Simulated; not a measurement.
# In8CoCe2, PBE: a self-consistent calculation at fixed positions

Program: an electronic-structure code (development build), plane waves with its own PAW datasets. The cell is a slab in vacuum. It was generated, and needn't be a real material.

## Input

Lengths are in Å, energies in eV and positions fractional. Keys for the starting density, mixing and convergence are left out.

```yaml
crystal:
  lattice:
    - [4.762106, 0.0, 0.0]
    - [0.607019, -11.441691, 0.0]
    - [0.0, 0.0, 13.40728]
  atoms:
    - { symbol: In, position: [0.956448, 0.509601, 0.270176] }
    - { symbol: In, position: [0.518483, 0.516846, 0.089997] }
    - { symbol: In, position: [0.439604, 0.295535, 0.257802] }
    - { symbol: In, position: [0.473645, 0.710488, 0.25579] }
    - { symbol: Co, position: [0.979777, 0.995998, 0.089713] }
    - { symbol: Ce, position: [0.008875, 0.311689, 0.075144] }
    - { symbol: Ce, position: [0.009185, 0.695754, 0.102258] }
    - { symbol: In, position: [0.955171, 0.137946, 0.260627] }
    - { symbol: In, position: [0.541131, 0.128624, 0.09543] }
    - { symbol: In, position: [0.002916, 0.889179, 0.261819] }
    - { symbol: In, position: [0.523497, 0.894429, 0.103812] }
kpoints:
  mp_grid: { grid: [4, 2, 1], shift: [0.5, 0.5, 0.0] }
magnetization:
  spin_polarized: false
scf:
  occupations: { method: fermi_dirac }
  lower_state_search: "off"
hamiltonian:
  pseudopotentials: { kind: paw }
  xc: pbe
basis:
  ecutwfc: 420
```

## Result

- Free energy: -63056.3616 eV per cell, -5732.3965 eV per atom (its zero depends on the PAW datasets)
- Energy extrapolated to zero smearing: -63055.9966 eV per cell
- Valence electrons: 145
- k-points at the start of the run: 4
- Spin: not polarised

Electrons near each atom are the smooth valence density's integral over a sphere (radii in Å: In 1.40, Co 1.39, Ce 1.40). The spheres may overlap, only waves up to 11 Å⁻¹ are summed, and the values aren't ionic charges.

| Atom | Electrons |
|---|---|
| In 1 | 11.36 |
| In 2 | 11.52 |
| In 3 | 11.44 |
| In 4 | 11.48 |
| Co 5 | 16.52 |
| Ce 6 | 9.33 |
| Ce 7 | 9.40 |
| In 8 | 11.48 |
| In 9 | 11.65 |
| In 10 | 11.51 |
| In 11 | 11.63 |

Long-wave Fourier components of the smooth valence density, as its integral over the cell times exp(-iG·r), in electrons:

| h k l | d, Å | Re | Im |
|---|---|---|---|
| 0 0 1 | 13.407 | 59.8 | -105 |
| 0 1 0 | 11.442 | 13.4 | -0.03 |
| 0 1 1 | 8.703 | 13.7 | -7.98 |
| 0 1 -1 | 8.703 | 11.0 | 7.03 |
| 0 0 2 | 6.704 | -29.3 | -55.8 |
| 0 1 2 | 5.784 | 7.38 | -17.3 |
| 0 1 -2 | 5.784 | 3.27 | 12.5 |
| 0 2 0 | 5.721 | 7.56 | -1.93 |
| 0 2 1 | 5.262 | 10.7 | -1.43 |
| 0 2 -1 | 5.262 | 14.0 | -0.28 |
| 1 0 0 | 4.755 | 10.5 | 6.28 |
| 1 0 1 | 4.482 | 2.30 | -4.30 |
| 1 0 -1 | 4.482 | -4.48 | 14.0 |
| 1 1 0 | 4.476 | 15.1 | 3.84 |

This state isn't known to be the ground state.
